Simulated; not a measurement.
# Cd4Hf4, r2SCAN: a self-consistent calculation at fixed positions

Program: an electronic-structure code (development build), plane waves with its own PAW datasets. The cell is disordered. It was generated, and needn't be a real material.

## Input

Lengths are in Å, energies in eV and positions fractional. Keys for the starting density, mixing and convergence are left out.

```yaml
crystal:
  lattice:
    - [6.630775, 0.457661, -0.912913]
    - [0.55435, 4.966919, -0.217414]
    - [-1.623857, 1.007172, 6.537076]
  atoms:
    - { symbol: Cd, position: [0.750267, 0.09158, 0.822922] }
    - { symbol: Cd, position: [0.380382, 0.463764, 0.811525] }
    - { symbol: Cd, position: [0.986635, 0.308409, 0.610224] }
    - { symbol: Cd, position: [0.530919, 0.45218, 0.394919] }
    - { symbol: Hf, position: [0.787898, 0.978623, 0.274633] }
    - { symbol: Hf, position: [0.989667, 0.513721, 0.018095] }
    - { symbol: Hf, position: [0.29442, 0.946189, 0.023245] }
    - { symbol: Hf, position: [0.344197, 0.986307, 0.5014] }
kpoints:
  mp_grid: { grid: [3, 4, 3], shift: [0.0, 0.5, 0.5] }
magnetization:
  spin_polarized: false
scf:
  occupations: { method: fermi_dirac }
  lower_state_search: "off"
hamiltonian:
  pseudopotentials: { kind: paw }
  xc: r2scan
basis:
  ecutwfc: 500
```

## Result

- Free energy: -96000.4921 eV per cell, -12000.0615 eV per atom (its zero depends on the PAW datasets)
- Energy extrapolated to zero smearing: -96000.3584 eV per cell
- Valence electrons: 184
- k-points at the start of the run: 18
- Spin: not polarised

Electrons near each atom are the smooth valence density's integral over a sphere (radii in Å: Cd 1.40, Hf 1.40). The spheres may overlap, only waves up to 11 Å⁻¹ are summed, and the values aren't ionic charges.

| Atom | Electrons |
|---|---|
| Cd 1 | 18.93 |
| Cd 2 | 18.83 |
| Cd 3 | 18.93 |
| Cd 4 | 18.85 |
| Hf 5 | 23.66 |
| Hf 6 | 23.69 |
| Hf 7 | 23.79 |
| Hf 8 | 23.69 |

Long-wave Fourier components of the smooth valence density, as its integral over the cell times exp(-iG·r), in electrons:

| h k l | d, Å | Re | Im |
|---|---|---|---|
| 0 0 1 | 6.285 | 6.01 | 4.48 |
| 1 0 0 | 6.106 | -3.56 | -6.91 |
| 1 0 -1 | 5.553 | 8.05 | -8.15 |
| 0 1 0 | 4.857 | 17.7 | -20.0 |
| 1 1 0 | 4.306 | 2.04 | -4.72 |
| 0 1 1 | 4.173 | 13.5 | -0.79 |
| 1 1 -1 | 3.785 | -14.7 | 12.5 |
| 1 0 1 | 3.731 | 33.5 | -2.03 |
| 0 1 -1 | 3.581 | -27.8 | 31.3 |
| 1 -1 -1 | 3.539 | -6.79 | 8.15 |
| 1 -1 0 | 3.440 | -23.1 | 10.6 |
| 1 0 -2 | 3.358 | 22.1 | -12.6 |
| 1 1 1 | 3.358 | -6.97 | 18.0 |
| 2 0 -1 | 3.276 | -6.91 | -3.53 |

This state isn't known to be the ground state.
